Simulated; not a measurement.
# HoCr5, PBE +U: a self-consistent calculation at fixed positions

Program: an electronic-structure code (development build), plane waves with its own PAW datasets. The cell is a known structure type with other elements put in, at an estimated volume. It was generated, and needn't be a real material.

## Input

Lengths are in Å, energies in eV and positions fractional. Keys for the starting density, mixing and convergence are left out.

```yaml
crystal:
  lattice:
    - [0.0, 3.52253342, 3.52253342]
    - [3.52253342, 0.0, 3.52253342]
    - [3.52253342, 3.52253342, 0.0]
  atoms:
    - { symbol: Ho, position: [0.0, 0.0, 0.0], spin: 4.0 }
    - { symbol: Cr, position: [0.25, 0.25, 0.25], spin: 3.0 }
    - { symbol: Cr, position: [0.625, 0.625, 0.625], spin: 3.0 }
    - { symbol: Cr, position: [0.125, 0.625, 0.625], spin: 3.0 }
    - { symbol: Cr, position: [0.625, 0.625, 0.125], spin: 3.0 }
    - { symbol: Cr, position: [0.625, 0.125, 0.625], spin: 3.0 }
kpoints:
  mp_grid: { grid: [5, 5, 5], shift: [0.0, 0.0, 0.0] }
magnetization:
  spin_polarized: true
scf:
  occupations: { method: fermi_dirac }
hamiltonian:
  pseudopotentials: { kind: paw }
  xc: pbe
  hubbard:
    projectors: all-electron-ortho-atomic
    sites:
      - { species: Cr, l: d, u_eff: 6.91 }
      - { species: Ho, l: f, u_eff: 6.87 }
basis:
  ecutwfc: 420
```

## Result

- Free energy: -28187.7048 eV per cell, -4697.9508 eV per atom (its zero depends on the PAW datasets)
- Energy extrapolated to zero smearing: -28187.6785 eV per cell
- Valence electrons: 91
- k-points at the start of the run: 63 (the crystal's symmetry wasn't imposed)
- Spin: collinear
- Total spin moment of the cell: about 9.1 μB

Electrons near each atom are the smooth valence density's integral over a sphere (radii in Å: Ho 1.40, Cr 1.40). The spheres may overlap, only waves up to 11 Å⁻¹ are summed, and the values aren't ionic charges. The spin moments are the program's own, from other spheres that don't overlap.

| Atom | Electrons | Spin moment, μB |
|---|---|---|
| Ho 1 | 19.17 | 4.10 |
| Cr 2 | 13.32 | 4.25 |
| Cr 3 | 13.75 | 3.87 |
| Cr 4 | 13.75 | -3.83 |
| Cr 5 | 13.75 | 3.87 |
| Cr 6 | 13.75 | -3.83 |

Long-wave Fourier components of the smooth valence density, as its integral over the cell times exp(-iG·r), in electrons:

| h k l | d, Å | Re | Im |
|---|---|---|---|
| 0 0 1 | 4.067 | 0.31 | 4.60 |
| 0 1 0 | 4.067 | 0.34 | 4.59 |
| 1 0 0 | 4.067 | 0.34 | 4.59 |
| 1 1 1 | 4.067 | 0.31 | -4.60 |
| 0 1 1 | 3.522 | 4.46 | 0.00 |
| 1 0 1 | 3.522 | 4.46 | 0.00 |
| 1 1 0 | 3.522 | 4.46 | 0.00 |
| 0 1 -1 | 2.491 | 19.9 | 0.02 |
| 1 0 -1 | 2.491 | 19.9 | 0.02 |
| 1 1 2 | 2.491 | 19.7 | 0.00 |
| 1 -1 0 | 2.491 | 19.8 | 0.00 |
| 1 2 1 | 2.491 | 19.9 | 0.02 |
| 2 1 1 | 2.491 | 19.9 | 0.02 |
| 0 1 2 | 2.124 | 20.0 | 17.2 |

This state isn't known to be the ground state. An open f shell has many self-consistent states, and a run often ends in a higher one.
